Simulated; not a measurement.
# Tm4Co4Te7Se, a composed functional: a self-consistent calculation at fixed positions

Program: an electronic-structure code (development build), plane waves with its own PAW datasets. The cell is a crystal's, with a point defect. It was generated, and needn't be a real material.

## Input

Lengths are in Å, energies in eV and positions fractional. Keys for the starting density, mixing and convergence are left out.

```yaml
crystal:
  lattice:
    - [8.046783, 0.024886, 0.010274]
    - [4.000488, -7.357895, -0.026987]
    - [-0.008173, -0.027768, -6.448182]
  atoms:
    - { symbol: Tm, position: [0.789481, 0.998123, 0.996] }
    - { symbol: Tm, position: [0.708732, 0.999357, 0.500474] }
    - { symbol: Tm, position: [0.194958, 0.006328, 0.004366] }
    - { symbol: Tm, position: [0.291606, 0.011983, 0.498843] }
    - { symbol: Co, position: [0.437349, 0.108345, 0.851072] }
    - { symbol: Co, position: [0.056958, 0.875419, 0.350437] }
    - { symbol: Co, position: [0.550049, 0.887165, 0.15333] }
    - { symbol: Co, position: [0.946421, 0.114854, 0.655343] }
    - { symbol: Te, position: [0.588473, 0.326627, 0.756011] }
    - { symbol: Te, position: [0.908866, 0.673469, 0.245673] }
    - { symbol: Te, position: [0.412196, 0.681365, 0.249916] }
    - { symbol: Te, position: [0.095973, 0.327262, 0.745966] }
    - { symbol: Te, position: [0.103924, 0.777291, 0.743062] }
    - { symbol: Te, position: [0.382663, 0.229464, 0.24608] }
    - { symbol: Se, position: [0.88829, 0.226688, 0.259386] }
    - { symbol: Te, position: [0.611386, 0.77556, 0.756494] }
kpoints:
  mp_grid: { grid: [3, 3, 3], shift: [0.0, 0.5, 0.0] }
magnetization:
  spin_polarized: false
scf:
  occupations: { method: fermi_dirac }
  lower_state_search: "off"
hamiltonian:
  pseudopotentials: { kind: paw }
  xc: { exchange: b88, correlation: lda }
basis:
  ecutwfc: 420
```

## Result

- Free energy: -127699.7303 eV per cell, -7981.2331 eV per atom (its zero depends on the PAW datasets)
- Energy extrapolated to zero smearing: -127698.8761 eV per cell
- Valence electrons: 288
- k-points at the start of the run: 14
- Spin: not polarised

Electrons near each atom are the smooth valence density's integral over a sphere (radii in Å: Tm 1.40, Co 1.39, Te 1.40, Se 1.40). The spheres may overlap, only waves up to 11 Å⁻¹ are summed, and the values aren't ionic charges.

| Atom | Electrons |
|---|---|
| Tm 1 | 21.17 |
| Tm 2 | 21.18 |
| Tm 3 | 21.17 |
| Tm 4 | 21.20 |
| Co 5 | 16.94 |
| Co 6 | 16.80 |
| Co 7 | 16.93 |
| Co 8 | 16.82 |
| Te 9 | 14.21 |
| Te 10 | 14.23 |
| Te 11 | 14.24 |
| Te 12 | 14.25 |
| Te 13 | 14.30 |
| Te 14 | 14.29 |
| Se 15 | 15.03 |
| Te 16 | 14.30 |

Long-wave Fourier components of the smooth valence density, as its integral over the cell times exp(-iG·r), in electrons:

| h k l | d, Å | Re | Im |
|---|---|---|---|
| 0 1 0 | 7.370 | 116 | -1.30 |
| 1 0 0 | 7.081 | 2.14 | -0.73 |
| 1 1 0 | 7.045 | -2.91 | -0.55 |
| 0 0 1 | 6.448 | 0.21 | -0.64 |
| 0 1 1 | 4.874 | 27.3 | 1.40 |
| 0 1 -1 | 4.832 | -26.1 | 0.09 |
| 1 0 -1 | 4.783 | -12.7 | 0.54 |
| 1 1 1 | 4.761 | -13.8 | -1.15 |
| 1 0 1 | 4.753 | -13.9 | 0.80 |
| 1 1 -1 | 4.752 | -9.57 | -0.33 |
| 1 -1 0 | 4.205 | 3.04 | 0.32 |
| 1 2 0 | 4.182 | -5.27 | -0.50 |
| 2 1 0 | 4.023 | -3.48 | 4.31 |
| 0 2 0 | 3.685 | 7.59 | -1.59 |

This state isn't known to be the ground state.
